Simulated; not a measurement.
# Be8, a composed functional: a self-consistent calculation at fixed positions

Program: an electronic-structure code (development build), plane waves with its own PAW datasets. The cell is strained, with displaced atoms. It was generated, and needn't be a real material.

## Input

Lengths are in Å, energies in eV and positions fractional. Keys for the starting density, mixing and convergence are left out.

```yaml
crystal:
  lattice:
    - [2.231071, -0.078856, -3.544753]
    - [-2.303434, 4.023931, 0.040672]
    - [2.336964, 0.056436, 3.611819]
  atoms:
    - { symbol: Be, position: [0.020981, 0.3404, 0.270342] }
    - { symbol: Be, position: [0.061714, 0.85268, 0.312539] }
    - { symbol: Be, position: [0.555231, 0.338141, 0.808984] }
    - { symbol: Be, position: [0.589129, 0.87278, 0.811387] }
    - { symbol: Be, position: [0.447677, 0.173627, 0.215262] }
    - { symbol: Be, position: [0.450439, 0.667062, 0.217999] }
    - { symbol: Be, position: [0.925367, 0.128435, 0.691118] }
    - { symbol: Be, position: [0.968456, 0.667663, 0.703658] }
kpoints:
  mp_grid: { grid: [5, 5, 5], shift: [0.5, 0.5, 0.0] }
magnetization:
  spin_polarized: false
scf:
  occupations: { method: cold, width: 0.0572 }
  lower_state_search: "off"
hamiltonian:
  pseudopotentials: { kind: paw }
  xc: { exchange: rpw86, correlation: lda }
basis:
  ecutwfc: 420
```

## Result

- Free energy: -781.2772 eV per cell, -97.6596 eV per atom (its zero depends on the PAW datasets)
- Energy extrapolated to zero smearing: -781.2772 eV per cell
- Valence electrons: 16
- k-points at the start of the run: 63
- Spin: not polarised

Electrons near each atom are the smooth valence density's integral over a sphere (radii in Å: Be 1.31). The spheres may overlap, only waves up to 11 Å⁻¹ are summed, and the values aren't ionic charges.

| Atom | Electrons |
|---|---|
| Be 1 | 2.36 |
| Be 2 | 2.35 |
| Be 3 | 2.28 |
| Be 4 | 2.40 |
| Be 5 | 2.32 |
| Be 6 | 2.31 |
| Be 7 | 2.42 |
| Be 8 | 2.28 |

Long-wave Fourier components of the smooth valence density, as its integral over the cell times exp(-iG·r), in electrons:

| h k l | d, Å | Re | Im |
|---|---|---|---|
| 0 1 0 | 4.010 | 0.47 | -0.06 |
| 1 0 -1 | 3.575 | 0.39 | 0.01 |
| 0 0 1 | 3.524 | -0.01 | -0.12 |
| 0 1 -1 | 3.493 | -0.05 | -0.60 |
| 1 -1 0 | 3.471 | -0.14 | -0.04 |
| 1 0 0 | 3.395 | 0.10 | 0.37 |
| 1 -1 -1 | 2.720 | -0.04 | 0.04 |
| 1 1 -1 | 2.620 | 0.30 | 0.02 |
| 1 -1 1 | 2.283 | -0.07 | 0.09 |
| 0 1 1 | 2.217 | -0.08 | 0.03 |
| 1 -2 0 | 2.216 | 0.12 | 0.05 |
| 0 2 -1 | 2.194 | -0.07 | -0.10 |
| 1 1 0 | 2.157 | 0.08 | 0.14 |
| 1 0 -2 | 2.082 | 0.01 | 0.09 |

This state isn't known to be the ground state.
